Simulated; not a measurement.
# Ni2Ge2Tb2, r2SCAN: a self-consistent calculation at fixed positions

Program: an electronic-structure code (development build), plane waves with its own PAW datasets. The cell is a known structure type with other elements put in, at an estimated volume. It was generated, and needn't be a real material.

## Input

Lengths are in Å, energies in eV and positions fractional. Keys for the starting density, mixing and convergence are left out.

```yaml
crystal:
  lattice:
    - [3.97112775, 0.0, 0.0]
    - [0.0, 3.97112775, 0.0]
    - [0.0, 0.0, 7.57123025]
  atoms:
    - { symbol: Ni, position: [0.75, 0.25, 0.0] }
    - { symbol: Ni, position: [0.25, 0.75, 0.0] }
    - { symbol: Ge, position: [0.25, 0.25, 0.225] }
    - { symbol: Ge, position: [0.75, 0.75, 0.775] }
    - { symbol: Tb, position: [0.25, 0.25, 0.652] }
    - { symbol: Tb, position: [0.75, 0.75, 0.348] }
kpoints:
  mp_grid: { grid: [5, 5, 3], shift: [0.0, 0.0, 0.0] }
magnetization:
  spin_polarized: true
scf:
  occupations: { method: fermi_dirac }
hamiltonian:
  pseudopotentials: { kind: paw }
  xc: r2scan
basis:
  ecutwfc: 500
```

## Result

- Free energy: -40213.6791 eV per cell, -6702.2798 eV per atom (its zero depends on the PAW datasets)
- Energy extrapolated to zero smearing: -40213.6219 eV per cell
- Valence electrons: 102
- k-points at the start of the run: 12
- Spin: collinear
- Total spin moment of the cell: about 14.2 μB

Electrons near each atom are the smooth valence density's integral over a sphere (radii in Å: Ni 1.38, Ge 1.40, Tb 1.40). The spheres may overlap, only waves up to 11 Å⁻¹ are summed, and the values aren't ionic charges. The spin moments are the program's own, from other spheres that don't overlap.

| Atom | Electrons | Spin moment, μB |
|---|---|---|
| Ni 1 | 17.44 | 0.56 |
| Ni 2 | 17.44 | 0.56 |
| Ge 3 | 13.12 | 0.01 |
| Ge 4 | 13.12 | 0.01 |
| Tb 5 | 16.70 | 6.20 |
| Tb 6 | 16.70 | 6.20 |

Long-wave Fourier components of the smooth valence density, as its integral over the cell times exp(-iG·r), in electrons:

| h k l | d, Å | Re | Im |
|---|---|---|---|
| 0 0 1 | 7.571 | 18.5 | 0.00 |
| 0 0 2 | 3.786 | 0.13 | 0.00 |
| 0 1 1 | 3.517 | 0.08 | 0.00 |
| 0 1 -1 | 3.517 | -0.08 | 0.00 |
| 1 0 1 | 3.517 | 0.08 | 0.00 |
| 1 0 -1 | 3.517 | -0.08 | 0.00 |
| 1 1 0 | 2.808 | -14.0 | 0.00 |
| 1 -1 0 | 2.808 | 14.0 | 0.00 |
| 0 1 2 | 2.740 | -25.7 | 0.00 |
| 0 1 -2 | 2.740 | 25.7 | 0.00 |
| 1 0 2 | 2.740 | -25.7 | 0.00 |
| 1 0 -2 | 2.740 | 25.7 | 0.00 |
| 1 1 1 | 2.633 | 34.5 | 0.00 |
| 1 1 -1 | 2.633 | 34.5 | 0.00 |

This state isn't known to be the ground state. An open f shell has many self-consistent states, and a run often ends in a higher one.
